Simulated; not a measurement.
# Sn3Rh3Sb3, PBE with spin-orbit coupling: a self-consistent calculation at fixed positions

Program: an electronic-structure code (development build), plane waves with its own PAW datasets. The cell is a known structure type with other elements put in, then strained and with its atoms displaced. It was generated, and needn't be a real material.

## Input

Lengths are in Å, energies in eV and positions fractional. Keys for the starting density, mixing and convergence are left out.

```yaml
crystal:
  lattice:
    - [3.456649, 6.319288, 0.014789]
    - [-3.827564, 6.533436, -0.08205]
    - [0.047411, -0.019012, 3.70646]
  atoms:
    - { symbol: Sn, position: [0.727337, 0.272396, 0.526587] }
    - { symbol: Sn, position: [0.292209, 0.014961, 0.466439] }
    - { symbol: Sn, position: [0.017572, 0.721123, 0.514497] }
    - { symbol: Rh, position: [0.286436, 0.360078, 0.520295] }
    - { symbol: Rh, position: [0.682146, 0.658306, 0.550286] }
    - { symbol: Sb, position: [0.417922, 0.585728, 0.0629] }
    - { symbol: Sb, position: [0.595569, 0.993378, 0.00918] }
    - { symbol: Sb, position: [0.971384, 0.40834, 0.013558] }
    - { symbol: Rh, position: [0.998787, 0.981724, 0.98349] }
kpoints:
  mp_grid: { grid: [3, 3, 5], shift: [0.5, 0.0, 0.5] }
magnetization:
  noncollinear: true
  spin_orbit: true
scf:
  occupations: { method: cold, width: 0.0375 }
hamiltonian:
  pseudopotentials: { kind: paw_fr }
  xc: pbe
basis:
  ecutwfc: 420
```

## Result

- Free energy: -56753.8560 eV per cell, -6305.9840 eV per atom (its zero depends on the PAW datasets)
- Energy extrapolated to zero smearing: -56753.8557 eV per cell
- Valence electrons: 138
- k-points at the start of the run: 23
- Spin: spinor wavefunctions, with every site's spin moment under 0.01 μB

Electrons near each atom are the smooth valence density's integral over a sphere (radii in Å: Sn 1.40, Rh 1.40, Sb 1.40). The spheres may overlap, only waves up to 11 Å⁻¹ are summed, and the values aren't ionic charges.

| Atom | Electrons |
|---|---|
| Sn 1 | 12.39 |
| Sn 2 | 12.44 |
| Sn 3 | 12.57 |
| Rh 4 | 16.47 |
| Rh 5 | 16.44 |
| Sb 6 | 13.14 |
| Sb 7 | 13.17 |
| Sb 8 | 13.20 |
| Rh 9 | 16.36 |

Long-wave Fourier components of the smooth valence density, as its integral over the cell times exp(-iG·r), in electrons:

| h k l | d, Å | Re | Im |
|---|---|---|---|
| 0 1 0 | 6.492 | -3.80 | 1.72 |
| 1 1 0 | 6.418 | -2.81 | -0.40 |
| 1 0 0 | 6.176 | 3.34 | 1.34 |
| 1 2 0 | 3.785 | 7.17 | 2.77 |
| 0 0 1 | 3.705 | -9.97 | 1.80 |
| 1 -1 0 | 3.637 | 9.66 | 0.33 |
| 2 1 0 | 3.598 | 16.1 | 6.78 |
| 0 1 -1 | 3.257 | 13.0 | 2.01 |
| 0 2 0 | 3.246 | 14.1 | 2.23 |
| 1 1 -1 | 3.222 | 14.0 | 1.32 |
| 2 2 0 | 3.209 | 10.8 | 7.11 |
| 1 0 1 | 3.202 | 0.88 | 7.81 |
| 1 1 1 | 3.196 | 11.7 | -2.95 |
| 0 1 1 | 3.180 | 12.6 | 0.80 |

This state isn't known to be the ground state.
